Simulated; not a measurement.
# CoTi, r2SCAN: a self-consistent calculation at fixed positions

Program: an electronic-structure code (development build), plane waves with its own PAW datasets. The cell is a known structure type with other elements put in, at an estimated volume. It was generated, and needn't be a real material.

## Input

Lengths are in Å, energies in eV and positions fractional. Keys for the starting density, mixing and convergence are left out.

```yaml
crystal:
  lattice:
    - [2.969806, 0.0, 0.0]
    - [0.0, 2.969806, 0.0]
    - [0.0, 0.0, 2.969806]
  atoms:
    - { symbol: Co, position: [0.0, 0.0, 0.0] }
    - { symbol: Ti, position: [0.5, 0.5, 0.5] }
kpoints:
  mp_grid: { grid: [6, 6, 6], shift: [0.5, 0.5, 0.5] }
magnetization:
  spin_polarized: false
scf:
  occupations: { method: cold, width: 0.0623 }
  lower_state_search: "off"
hamiltonian:
  pseudopotentials: { kind: paw }
  xc: r2scan
basis:
  ecutwfc: 500
```

## Result

- Free energy: -7636.4029 eV per cell, -3818.2015 eV per atom (its zero depends on the PAW datasets)
- Energy extrapolated to zero smearing: -7636.4005 eV per cell
- Valence electrons: 29
- k-points at the start of the run: 10
- Spin: not polarised

Electrons near each atom are the smooth valence density's integral over a sphere (radii in Å: Co 1.39, Ti 1.40). The spheres may overlap, only waves up to 11 Å⁻¹ are summed, and the values aren't ionic charges.

| Atom | Electrons |
|---|---|
| Co 1 | 17.01 |
| Ti 2 | 11.19 |

Long-wave Fourier components of the smooth valence density, as its integral over the cell times exp(-iG·r), in electrons:

| h k l | d, Å | Re | Im |
|---|---|---|---|
| 0 0 1 | 2.970 | 5.37 | 0.00 |
| 0 1 0 | 2.970 | 5.37 | 0.00 |
| 1 0 0 | 2.970 | 5.37 | 0.00 |
| 0 1 1 | 2.100 | 15.0 | 0.00 |
| 0 1 -1 | 2.100 | 15.0 | 0.00 |
| 1 0 1 | 2.100 | 15.0 | 0.00 |
| 1 0 -1 | 2.100 | 15.0 | 0.00 |
| 1 1 0 | 2.100 | 15.0 | 0.00 |
| 1 -1 0 | 2.100 | 15.0 | 0.00 |
| 1 1 1 | 1.715 | 4.35 | 0.00 |
| 1 1 -1 | 1.715 | 4.35 | 0.00 |
| 1 -1 1 | 1.715 | 4.35 | 0.00 |
| 1 -1 -1 | 1.715 | 4.35 | 0.00 |
| 0 0 2 | 1.485 | 9.90 | 0.00 |

This state isn't known to be the ground state.
